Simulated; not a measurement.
# Lu2Sr2Cu2S6, a composed functional: a self-consistent calculation at fixed positions

Program: an electronic-structure code (development build), plane waves with its own PAW datasets. The cell is disordered. It was generated, and needn't be a real material.

## Input

Lengths are in Å, energies in eV and positions fractional. Keys for the starting density, mixing and convergence are left out.

```yaml
crystal:
  lattice:
    - [7.150045, 0.318951, 0.6483]
    - [1.983093, 5.468912, -0.977202]
    - [0.160237, -0.514284, 7.050184]
  atoms:
    - { symbol: Lu, position: [0.909102, 0.01524, 0.497334] }
    - { symbol: Lu, position: [0.539492, 0.03603, 0.841656] }
    - { symbol: Sr, position: [0.626079, 0.563726, 0.065151] }
    - { symbol: Sr, position: [0.035012, 0.412908, 0.301715] }
    - { symbol: Cu, position: [0.111096, 0.302003, 0.750817] }
    - { symbol: Cu, position: [0.526015, 0.307848, 0.37186] }
    - { symbol: S, position: [0.354205, 0.00991, 0.38359] }
    - { symbol: S, position: [0.957723, 0.057974, 0.007105] }
    - { symbol: S, position: [0.187929, 0.702738, 0.101688] }
    - { symbol: S, position: [0.298208, 0.755152, 0.565984] }
    - { symbol: S, position: [0.665932, 0.525192, 0.640529] }
    - { symbol: S, position: [0.362058, 0.508077, 0.775261] }
kpoints:
  mp_grid: { grid: [3, 4, 3], shift: [0.5, 0.5, 0.5] }
magnetization:
  spin_polarized: false
scf:
  occupations: { method: methfessel_paxton, width: 0.2154 }
  lower_state_search: "off"
hamiltonian:
  pseudopotentials: { kind: paw }
  xc: { exchange: r2scan, correlation: pbesol }
basis:
  ecutwfc: 500
```

## Result

- Free energy: -55359.7154 eV per cell, -4613.3096 eV per atom (its zero depends on the PAW datasets)
- Energy extrapolated to zero smearing: -55359.7143 eV per cell
- Valence electrons: 144
- k-points at the start of the run: 18
- Spin: not polarised

Electrons near each atom are the smooth valence density's integral over a sphere (radii in Å: Lu 1.40, Sr 1.40, Cu 1.40, S 1.32). The spheres may overlap, only waves up to 11 Å⁻¹ are summed, and the values aren't ionic charges.

| Atom | Electrons |
|---|---|
| Lu 1 | 22.79 |
| Lu 2 | 22.73 |
| Sr 3 | 8.12 |
| Sr 4 | 8.11 |
| Cu 5 | 18.21 |
| Cu 6 | 18.36 |
| S 7 | 5.41 |
| S 8 | 5.25 |
| S 9 | 5.39 |
| S 10 | 5.46 |
| S 11 | 5.48 |
| S 12 | 5.55 |

Long-wave Fourier components of the smooth valence density, as its integral over the cell times exp(-iG·r), in electrons:

| h k l | d, Å | Re | Im |
|---|---|---|---|
| 0 0 1 | 6.737 | -19.4 | 16.9 |
| 1 0 0 | 6.554 | -8.14 | 1.47 |
| 1 0 1 | 5.283 | -7.85 | -5.64 |
| 0 1 0 | 5.273 | 16.3 | -32.4 |
| 1 1 0 | 5.254 | 4.15 | 13.0 |
| 0 1 -1 | 4.883 | -13.9 | -2.44 |
| 1 1 -1 | 4.398 | -31.7 | 14.7 |
| 1 0 -1 | 4.271 | -19.6 | -4.04 |
| 1 1 1 | 3.928 | -17.1 | -36.2 |
| 0 1 1 | 3.675 | -1.32 | 23.5 |
| 1 -1 1 | 3.563 | -43.4 | -3.74 |
| 1 -1 0 | 3.487 | 4.25 | 12.7 |
| 2 1 0 | 3.470 | 0.73 | -2.46 |
| 0 0 2 | 3.368 | -2.99 | 27.2 |

This state isn't known to be the ground state.
